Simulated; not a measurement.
# TmI2, HSE06: a self-consistent calculation at fixed positions

Program: an electronic-structure code (development build), plane waves with its own PAW datasets. The cell is a known structure type with other elements put in, at an estimated volume. It was generated, and needn't be a real material.

## Input

Lengths are in Å, energies in eV and positions fractional. Keys for the starting density, mixing and convergence are left out.

```yaml
crystal:
  lattice:
    - [0.0, 3.83578, 0.0]
    - [3.83578, 0.0, 0.0]
    - [1.91789, 1.91789, -6.831444]
  atoms:
    - { symbol: Tm, position: [0.0, 0.0, 0.0], spin: 2.0 }
    - { symbol: I, position: [0.365, 0.365, 0.27] }
    - { symbol: I, position: [0.635, 0.635, 0.73] }
kpoints:
  mp_grid: { grid: [3, 3, 2], shift: [0, 0, 0] }
magnetization:
  spin_polarized: true
scf:
  occupations: { method: cold, width: 0.0356 }
hamiltonian:
  pseudopotentials: { kind: paw }
  xc: hse06
basis:
  ecutwfc: 420
```

## Result

The hybrid ran on the mesh above. Its free energy and density were then corrected to a 5×5×3 mesh, by adding the change that a PBE run showed between the two meshes.

- Free energy: -27950.1972 eV per cell, -9316.7324 eV per atom (its zero depends on the PAW datasets)
- Valence electrons: 57
- k-points at the start of the run: 8
- Spin: collinear
- Total spin moment of the cell: about 1.0 μB

Electrons near each atom are the smooth valence density's integral over a sphere (radii in Å: Tm 1.40, I 1.40). The spheres may overlap, only waves up to 11 Å⁻¹ are summed, and the values aren't ionic charges. The spin moments are the program's own, from other spheres that don't overlap.

| Atom | Electrons | Spin moment, μB |
|---|---|---|
| Tm 1 | 20.86 | 1.01 |
| I 2 | 15.17 | 0.00 |
| I 3 | 15.17 | 0.00 |

Long-wave Fourier components of the smooth valence density, as the integral over the cell of the density times exp(-iG·r), in electrons:

| h k l | d, Å | Re | Im |
|---|---|---|---|
| 0 0 1 | 6.831 | 17.1 | 0.00 |
| 0 1 0 | 3.693 | 1.81 | 0.00 |
| 0 1 1 | 3.693 | 1.81 | 0.00 |
| 1 0 0 | 3.693 | 1.81 | 0.00 |
| 1 0 1 | 3.693 | 1.81 | 0.00 |
| 0 0 2 | 3.416 | -4.80 | 0.00 |
| 0 1 2 | 2.934 | 32.1 | 0.00 |
| 0 1 -1 | 2.934 | 32.1 | 0.00 |
| 1 0 2 | 2.934 | 32.1 | 0.00 |
| 1 0 -1 | 2.934 | 32.1 | 0.00 |
| 1 1 1 | 2.712 | 33.5 | 0.00 |
| 1 -1 0 | 2.712 | 33.5 | 0.00 |
| 1 1 0 | 2.521 | 12.2 | 0.00 |
| 1 1 2 | 2.521 | 12.2 | 0.00 |

This state isn't known to be the ground state. The atoms' spin moments are those before the correction to the finer mesh. A hybrid can settle in a wrong state on a partly filled d or f shell, so these values are doubtful.
